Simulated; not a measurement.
# GaHGeBa, r2SCAN: a self-consistent calculation at fixed positions

Program: an electronic-structure code (development build), plane waves with its own PAW datasets. The cell is a known structure type with other elements put in, then strained and with its atoms displaced. It was generated, and needn't be a real material.

## Input

Lengths are in Å, energies in eV and positions fractional. Keys for the starting density, mixing and convergence are left out.

```yaml
crystal:
  lattice:
    - [4.356689, -0.071051, 0.077446]
    - [-2.239876, 3.822154, -0.025927]
    - [0.091519, 0.017461, 5.260084]
  atoms:
    - { symbol: Ga, position: [0.684204, 0.337605, 0.595097] }
    - { symbol: H, position: [0.694241, 0.317912, 0.902991] }
    - { symbol: Ge, position: [0.380284, 0.683541, 0.49116] }
    - { symbol: Ba, position: [0.960396, 0.999975, 0.017185] }
kpoints:
  mp_grid: { grid: [5, 5, 4], shift: [0.5, 0.5, 0.0] }
magnetization:
  spin_polarized: false
scf:
  occupations: { method: fermi_dirac, width: 0.0195 }
  lower_state_search: "off"
hamiltonian:
  pseudopotentials: { kind: paw }
  xc: r2scan
basis:
  ecutwfc: 500
```

## Result

- Free energy: -14075.7621 eV per cell, -3518.9405 eV per atom (its zero depends on the PAW datasets)
- Energy extrapolated to zero smearing: -14075.7621 eV per cell
- Valence electrons: 38
- k-points at the start of the run: 51
- Spin: not polarised

Electrons near each atom are the smooth valence density's integral over a sphere (radii in Å: Ga 1.40, H 0.66, Ge 1.40, Ba 1.40). The spheres may overlap, only waves up to 11 Å⁻¹ are summed, and the values aren't ionic charges.

| Atom | Electrons |
|---|---|
| Ga 1 | 12.22 |
| H 2 | 0.72 |
| Ge 3 | 13.00 |
| Ba 4 | 7.40 |

Long-wave Fourier components of the smooth valence density, as its integral over the cell times exp(-iG·r), in electrons:

| h k l | d, Å | Re | Im |
|---|---|---|---|
| 0 0 1 | 5.258 | -14.2 | 5.47 |
| 1 -1 0 | 3.828 | -5.31 | 2.71 |
| 0 1 0 | 3.785 | -5.30 | 0.66 |
| 1 0 0 | 3.721 | -7.72 | 3.72 |
| 1 -1 1 | 3.136 | 16.0 | -6.12 |
| 1 0 1 | 3.087 | 8.04 | -0.97 |
| 0 1 1 | 3.083 | 16.6 | -6.11 |
| 0 1 -1 | 3.061 | 5.88 | -0.03 |
| 1 -1 -1 | 3.055 | 5.31 | 0.83 |
| 1 0 -1 | 2.990 | 18.5 | 3.25 |
| 0 0 2 | 2.629 | 14.6 | -6.71 |
| 1 -2 0 | 2.215 | 17.3 | -0.91 |
| 1 -1 2 | 2.195 | -8.85 | 8.16 |
| 1 0 2 | 2.182 | 1.13 | -0.55 |

This state isn't known to be the ground state.
